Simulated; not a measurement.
# YAl, PBE: a self-consistent calculation at fixed positions

Program: an electronic-structure code (development build), plane waves with its own PAW datasets. The cell is a known structure type with other elements put in, then strained and with its atoms displaced. It was generated, and needn't be a real material.

## Input

Lengths are in Å, energies in eV and positions fractional. Keys for the starting density, mixing and convergence are left out.

```yaml
crystal:
  lattice:
    - [0.086847, 2.656865, 2.614756]
    - [2.719565, 0.009293, 2.692309]
    - [2.692992, 2.707845, 0.035867]
  atoms:
    - { symbol: "Y", position: [0.007504, 0.000895, 0.99101] }
    - { symbol: Al, position: [0.497532, 0.504872, 0.505223] }
kpoints:
  mp_grid: { grid: [6, 6, 6], shift: [0.5, 0.0, 0.5] }
magnetization:
  spin_polarized: false
scf:
  occupations: { method: fermi_dirac }
  lower_state_search: "off"
hamiltonian:
  pseudopotentials: { kind: paw }
  xc: pbe
basis:
  ecutwfc: 420
```

## Result

- Free energy: -4384.7108 eV per cell, -2192.3554 eV per atom (its zero depends on the PAW datasets)
- Energy extrapolated to zero smearing: -4384.6812 eV per cell
- Valence electrons: 14
- k-points at the start of the run: 108
- Spin: not polarised

Electrons near each atom are the smooth valence density's integral over a sphere (radii in Å: Y 1.40, Al 1.40). The spheres may overlap, only waves up to 11 Å⁻¹ are summed, and the values aren't ionic charges.

| Atom | Electrons |
|---|---|
| Y 1 | 9.33 |
| Al 2 | 2.45 |

Long-wave Fourier components of the smooth valence density, as its integral over the cell times exp(-iG·r), in electrons:

| h k l | d, Å | Re | Im |
|---|---|---|---|
| 1 1 1 | 3.120 | 4.94 | 0.05 |
| 0 1 0 | 3.106 | 4.92 | -0.01 |
| 0 0 1 | 3.064 | 4.85 | 0.33 |
| 1 0 0 | 2.987 | 4.74 | -0.26 |
| 1 0 1 | 2.677 | 4.77 | 0.03 |
| 0 1 1 | 2.660 | 4.71 | 0.20 |
| 1 1 0 | 2.634 | 4.61 | -0.23 |
| 1 2 1 | 1.913 | 2.47 | 0.01 |
| 1 1 2 | 1.909 | 2.46 | 0.17 |
| 0 1 -1 | 1.893 | 2.42 | -0.16 |
| 1 -1 0 | 1.866 | 2.35 | -0.11 |
| 2 1 1 | 1.862 | 2.34 | -0.10 |
| 1 0 -1 | 1.833 | 2.24 | -0.26 |
| 1 2 2 | 1.631 | 1.86 | 0.08 |

This state isn't known to be the ground state.
